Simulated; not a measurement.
# Ba4Ge2Mn2N2, a composed functional: a self-consistent calculation at fixed positions

Program: an electronic-structure code (development build), plane waves with its own PAW datasets. The cell is a known structure type with other elements put in, at an estimated volume. It was generated, and needn't be a real material.

## Input

Lengths are in Å, energies in eV and positions fractional. Keys for the starting density, mixing and convergence are left out.

```yaml
crystal:
  lattice:
    - [7.23319067, 0.0, 0.0]
    - [0.0, 4.20081823, 0.0]
    - [-3.00578071, 0.0, 8.79419849]
  atoms:
    - { symbol: Ba, position: [0.7962, 0.25, 0.0384] }
    - { symbol: Ba, position: [0.2038, 0.75, 0.9616] }
    - { symbol: Ba, position: [0.8108, 0.25, 0.6173] }
    - { symbol: Ba, position: [0.1892, 0.75, 0.3827] }
    - { symbol: Ge, position: [0.3403, 0.25, 0.7034] }
    - { symbol: Ge, position: [0.6597, 0.75, 0.2966] }
    - { symbol: Mn, position: [0.4609, 0.25, 0.2464] }
    - { symbol: Mn, position: [0.5391, 0.75, 0.7536] }
    - { symbol: "N", position: [0.185, 0.25, 0.174] }
    - { symbol: "N", position: [0.815, 0.75, 0.826] }
kpoints:
  mp_grid: { grid: [3, 4, 2], shift: [0.0, 0.5, 0.0] }
magnetization:
  spin_polarized: false
scf:
  occupations: { method: fermi_dirac }
  lower_state_search: "off"
hamiltonian:
  pseudopotentials: { kind: paw }
  xc: { exchange: rpw86, correlation: pbe }
basis:
  ecutwfc: 420
```

## Result

- Free energy: -41301.1081 eV per cell, -4130.1108 eV per atom (its zero depends on the PAW datasets)
- Energy extrapolated to zero smearing: -41300.9208 eV per cell
- Valence electrons: 108
- k-points at the start of the run: 8
- Spin: not polarised

Electrons near each atom are the smooth valence density's integral over a sphere (radii in Å: Ba 1.40, Ge 1.40, Mn 1.40, N 1.02). The spheres may overlap, only waves up to 11 Å⁻¹ are summed, and the values aren't ionic charges.

| Atom | Electrons |
|---|---|
| Ba 1 | 7.38 |
| Ba 2 | 7.38 |
| Ba 3 | 7.36 |
| Ba 4 | 7.36 |
| Ge 5 | 12.95 |
| Ge 6 | 12.95 |
| Mn 7 | 14.64 |
| Mn 8 | 14.64 |
| N 9 | 4.73 |
| N 10 | 4.73 |

Long-wave Fourier components of the smooth valence density, as its integral over the cell times exp(-iG·r), in electrons:

| h k l | d, Å | Re | Im |
|---|---|---|---|
| 0 0 1 | 8.794 | 1.41 | 0.00 |
| 1 0 0 | 6.844 | -26.9 | 0.00 |
| 1 0 -1 | 6.519 | 4.88 | 0.00 |
| 1 0 1 | 4.713 | 5.81 | 0.00 |
| 1 0 -2 | 4.403 | 37.7 | 0.00 |
| 0 0 2 | 4.397 | -37.9 | 0.00 |
| 0 1 1 | 3.791 | -5.59 | 0.00 |
| 0 1 -1 | 3.791 | 5.59 | 0.00 |
| 2 0 -1 | 3.608 | 14.1 | 0.00 |
| 1 1 0 | 3.580 | -13.6 | 0.00 |
| 1 -1 0 | 3.580 | 13.6 | 0.00 |
| 1 1 -1 | 3.531 | -6.05 | 0.00 |
| 1 -1 -1 | 3.531 | 6.05 | 0.00 |
| 2 0 0 | 3.422 | -7.57 | 0.00 |

This state isn't known to be the ground state.
